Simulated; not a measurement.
# DyAs, r2SCAN: a self-consistent calculation at fixed positions

Program: an electronic-structure code (development build), plane waves with its own PAW datasets. The cell matches entry 9008623 of the Crystallography Open Database, at 1.023 times its volume per atom.

## Input

Lengths are in Å, energies in eV and positions fractional. Keys for the starting density, mixing and convergence are left out.

```yaml
crystal:
  lattice:
    - [0.0, 2.911733, 2.911733]
    - [2.911733, 0.0, 2.911733]
    - [2.911733, 2.911733, 0.0]
  atoms:
    - { symbol: Dy, position: [0.0, 0.0, 0.0] }
    - { symbol: As, position: [0.5, 0.5, 0.5] }
kpoints:
  mp_grid: { grid: [5, 5, 5], shift: [0.0, 0.0, 0.0] }
magnetization:
  spin_polarized: false
scf:
  occupations: { method: gaussian, width: 0.0598 }
  lower_state_search: standard
hamiltonian:
  pseudopotentials: { kind: paw }
  xc: r2scan
basis:
  ecutwfc: 500
```

## Result

- Free energy: -15481.0958 eV per cell, -7740.5479 eV per atom (its zero depends on the PAW datasets)
- Energy extrapolated to zero smearing: -15481.0730 eV per cell
- Valence electrons: 35
- k-points at the start of the run: 63 (the crystal's symmetry wasn't imposed)
- Spin: not polarised

Electrons near each atom are the smooth valence density's integral over a sphere (radii in Å: Dy 1.40, As 1.40). The spheres may overlap, only waves up to 11 Å⁻¹ are summed, and the values aren't ionic charges.

| Atom | Electrons |
|---|---|
| Dy 1 | 17.75 |
| As 2 | 14.24 |

Long-wave Fourier components of the smooth valence density, as its integral over the cell times exp(-iG·r), in electrons:

| h k l | d, Å | Re | Im |
|---|---|---|---|
| 0 0 1 | 3.362 | 2.65 | 0.00 |
| 0 1 0 | 3.362 | 2.66 | 0.00 |
| 1 0 0 | 3.362 | 2.65 | 0.00 |
| 1 1 1 | 3.362 | 2.65 | 0.00 |
| 0 1 1 | 2.912 | 22.2 | 0.00 |
| 1 0 1 | 2.912 | 22.2 | 0.00 |
| 1 1 0 | 2.912 | 22.2 | 0.00 |
| 0 1 -1 | 2.059 | 16.2 | 0.00 |
| 1 0 -1 | 2.059 | 16.2 | 0.00 |
| 1 1 2 | 2.059 | 16.2 | 0.00 |
| 1 2 1 | 2.059 | 16.2 | 0.00 |
| 1 -1 0 | 2.059 | 16.2 | 0.00 |
| 2 1 1 | 2.059 | 16.2 | 0.00 |
| 0 1 2 | 1.756 | 1.10 | 0.00 |

This state isn't known to be the ground state.
